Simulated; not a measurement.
# Au2I2, PBE: a self-consistent calculation at fixed positions

Program: an electronic-structure code (development build), plane waves with its own PAW datasets. The cell is a known structure type with other elements put in, at an estimated volume. It was generated, and needn't be a real material.

## Input

Lengths are in Å, energies in eV and positions fractional. Keys for the starting density, mixing and convergence are left out.

```yaml
crystal:
  lattice:
    - [4.973963, 0.0, 0.0]
    - [0.0, 4.973963, 0.0]
    - [0.0, 0.0, 4.285618]
  atoms:
    - { symbol: Au, position: [0.0, 0.0, 0.0] }
    - { symbol: I, position: [0.0, 0.5, 0.5] }
    - { symbol: I, position: [0.5, 0.0, 0.5] }
    - { symbol: Au, position: [0.5, 0.5, 0.0] }
kpoints:
  mp_grid: { grid: [4, 4, 4], shift: [0.0, 0.0, 0.0] }
magnetization:
  spin_polarized: false
scf:
  occupations: { method: fermi_dirac, width: 0.0335 }
  lower_state_search: "off"
hamiltonian:
  pseudopotentials: { kind: paw }
  xc: pbe
basis:
  ecutwfc: 420
```

## Result

- Free energy: -41321.8972 eV per cell, -10330.4743 eV per atom (its zero depends on the PAW datasets)
- Energy extrapolated to zero smearing: -41321.8931 eV per cell
- Valence electrons: 72
- k-points at the start of the run: 18
- Spin: not polarised

Electrons near each atom are the smooth valence density's integral over a sphere (radii in Å: Au 1.40, I 1.40). The spheres may overlap, only waves up to 11 Å⁻¹ are summed, and the values aren't ionic charges.

| Atom | Electrons |
|---|---|
| Au 1 | 17.57 |
| I 2 | 14.97 |
| I 3 | 14.97 |
| Au 4 | 17.57 |

Long-wave Fourier components of the smooth valence density, as its integral over the cell times exp(-iG·r), in electrons:

| h k l | d, Å | Re | Im |
|---|---|---|---|
| 0 0 1 | 4.286 | 3.96 | 0.00 |
| 1 1 0 | 3.517 | 3.70 | 0.00 |
| 1 -1 0 | 3.517 | 3.70 | 0.00 |
| 1 1 1 | 2.719 | 39.8 | 0.00 |
| 1 1 -1 | 2.719 | 39.8 | 0.00 |
| 1 -1 1 | 2.719 | 39.8 | 0.00 |
| 1 -1 -1 | 2.719 | 39.8 | 0.00 |
| 0 2 0 | 2.487 | 36.2 | 0.00 |
| 2 0 0 | 2.487 | 36.2 | 0.00 |
| 0 2 1 | 2.151 | 1.78 | 0.00 |
| 0 2 -1 | 2.151 | 1.78 | 0.00 |
| 2 0 1 | 2.151 | 1.78 | 0.00 |
| 2 0 -1 | 2.151 | 1.78 | 0.00 |
| 0 0 2 | 2.143 | 30.0 | 0.00 |

This state isn't known to be the ground state.
